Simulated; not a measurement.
# HoCu5, PBE: a self-consistent calculation at fixed positions

Program: an electronic-structure code (development build), plane waves with its own PAW datasets. The cell matches entry 1524288 of the Crystallography Open Database, at 1.034 times its volume per atom.

## Input

Lengths are in Å, energies in eV and positions fractional. Keys for the starting density, mixing and convergence are left out.

```yaml
crystal:
  lattice:
    - [5.015319, 0.0, 0.0]
    - [-2.5076595, 4.3433977, 0.0]
    - [0.0, 0.0, 4.06079054]
  atoms:
    - { symbol: Ho, position: [0.0, 0.0, 0.0], spin: 4.0 }
    - { symbol: Cu, position: [0.3333, 0.6667, 0.0], spin: 1.0 }
    - { symbol: Cu, position: [0.6666, 0.3333, 0.0], spin: 1.0 }
    - { symbol: Cu, position: [0.5, 0.0, 0.5], spin: 1.0 }
    - { symbol: Cu, position: [0.5, 0.5, 0.5], spin: 1.0 }
    - { symbol: Cu, position: [0.0, 0.5, 0.5], spin: 1.0 }
kpoints:
  mp_grid: { grid: [4, 4, 5], shift: [0.0, 0.0, 0.0] }
magnetization:
  spin_polarized: true
scf:
  occupations: { method: fermi_dirac, width: 0.0488 }
hamiltonian:
  pseudopotentials: { kind: paw }
  xc: pbe
basis:
  ecutwfc: 420
```

## Result

- Free energy: -44446.0840 eV per cell, -7407.6807 eV per atom (its zero depends on the PAW datasets)
- Energy extrapolated to zero smearing: -44446.0469 eV per cell
- Valence electrons: 116
- k-points at the start of the run: 42 (the crystal's symmetry wasn't imposed)
- Spin: collinear
- Total spin moment of the cell: about 3.9 μB

Electrons near each atom are the smooth valence density's integral over a sphere (radii in Å: Ho 1.40, Cu 1.40). The spheres may overlap, only waves up to 11 Å⁻¹ are summed, and the values aren't ionic charges. The spin moments are the program's own, from other spheres that don't overlap.

| Atom | Electrons | Spin moment, μB |
|---|---|---|
| Ho 1 | 18.87 | 3.61 |
| Cu 2 | 18.77 | 0.02 |
| Cu 3 | 18.77 | 0.02 |
| Cu 4 | 18.85 | 0.03 |
| Cu 5 | 18.85 | 0.03 |
| Cu 6 | 18.85 | 0.03 |

Long-wave Fourier components of the smooth valence density, as its integral over the cell times exp(-iG·r), in electrons:

| h k l | d, Å | Re | Im |
|---|---|---|---|
| 0 1 0 | 4.343 | -16.7 | 0.00 |
| 1 0 0 | 4.343 | -16.7 | -0.01 |
| 1 -1 0 | 4.343 | -16.7 | -0.01 |
| 0 0 1 | 4.061 | -0.20 | 0.00 |
| 0 1 1 | 2.966 | 13.4 | 0.00 |
| 0 1 -1 | 2.966 | 13.4 | 0.00 |
| 1 0 1 | 2.966 | 13.4 | 0.00 |
| 1 0 -1 | 2.966 | 13.4 | 0.00 |
| 1 -1 1 | 2.966 | 13.4 | 0.00 |
| 1 -1 -1 | 2.966 | 13.4 | 0.00 |
| 1 1 0 | 2.508 | 25.0 | 0.01 |
| 1 -2 0 | 2.508 | 25.0 | 0.01 |
| 2 -1 0 | 2.508 | 25.0 | 0.02 |
| 0 2 0 | 2.172 | 34.4 | 0.00 |

This state isn't known to be the ground state. An open f shell has many self-consistent states, and a run often ends in a higher one.
